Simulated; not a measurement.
# IAs4O6Na, PBE with spin-orbit coupling: a self-consistent calculation at fixed positions

Program: an electronic-structure code (development build), plane waves with its own PAW datasets. The cell is a known structure type with other elements put in, at an estimated volume. It was generated, and needn't be a real material.

## Input

Lengths are in Å, energies in eV and positions fractional. Keys for the starting density, mixing and convergence are left out.

```yaml
crystal:
  lattice:
    - [2.580841, 4.470144, 0.0]
    - [-2.580841, 4.470144, 0.0]
    - [0.0, 0.0, 8.96879]
  atoms:
    - { symbol: I, position: [0.0, 0.0, 0.0] }
    - { symbol: As, position: [0.3333, 0.3334, 0.215] }
    - { symbol: As, position: [0.6666, 0.6667, 0.215] }
    - { symbol: As, position: [0.3333, 0.3334, 0.785] }
    - { symbol: As, position: [0.6667, 0.6667, 0.785] }
    - { symbol: O, position: [0.5, 0.5, 0.323] }
    - { symbol: O, position: [0.5, 0.0, 0.323] }
    - { symbol: O, position: [0.0, 0.5, 0.323] }
    - { symbol: O, position: [0.0, 0.5, 0.677] }
    - { symbol: O, position: [0.5, 0.0, 0.677] }
    - { symbol: O, position: [0.5, 0.5, 0.677] }
    - { symbol: Na, position: [0.0, 0.0, 0.5] }
kpoints:
  mp_grid: { grid: [4, 4, 2], shift: [0.0, 0.0, 0.0] }
magnetization:
  noncollinear: true
  spin_orbit: true
scf:
  occupations: { method: methfessel_paxton, width: 0.0244 }
hamiltonian:
  pseudopotentials: { kind: paw_fr }
  xc: pbe
basis:
  ecutwfc: 420
```

## Result

- Free energy: -31831.1872 eV per cell, -2652.5989 eV per atom (its zero depends on the PAW datasets)
- Energy extrapolated to zero smearing: -31831.1872 eV per cell
- Valence electrons: 122
- k-points at the start of the run: 14
- Spin: spinor wavefunctions, with every site's spin moment under 0.01 μB

Electrons near each atom are the smooth valence density's integral over a sphere (radii in Å: I 1.40, As 1.40, O 0.95, Na 1.40). The spheres may overlap, only waves up to 11 Å⁻¹ are summed, and the values aren't ionic charges.

| Atom | Electrons |
|---|---|
| I 1 | 15.13 |
| As 2 | 15.31 |
| As 3 | 15.31 |
| As 4 | 15.31 |
| As 5 | 15.31 |
| O 6 | 5.83 |
| O 7 | 5.82 |
| O 8 | 5.82 |
| O 9 | 5.83 |
| O 10 | 5.82 |
| O 11 | 5.82 |
| Na 12 | 8.07 |

Long-wave Fourier components of the smooth valence density, as its integral over the cell times exp(-iG·r), in electrons:

| h k l | d, Å | Re | Im |
|---|---|---|---|
| 0 0 1 | 8.969 | 4.29 | 0.00 |
| 0 0 2 | 4.484 | -41.6 | 0.00 |
| 0 1 0 | 4.470 | -14.0 | 0.01 |
| 1 0 0 | 4.470 | -14.0 | 0.00 |
| 1 1 0 | 4.470 | -14.0 | 0.00 |
| 0 1 1 | 4.001 | 4.55 | 0.00 |
| 0 1 -1 | 4.001 | 4.55 | 0.00 |
| 1 0 1 | 4.001 | 4.55 | 0.01 |
| 1 0 -1 | 4.001 | 4.56 | -0.01 |
| 1 1 1 | 4.001 | 4.55 | -0.01 |
| 1 1 -1 | 4.001 | 4.56 | 0.01 |
| 0 1 2 | 3.166 | 41.3 | -0.01 |
| 0 1 -2 | 3.166 | 41.3 | -0.01 |
| 1 0 2 | 3.166 | 41.3 | 0.01 |

This state isn't known to be the ground state.
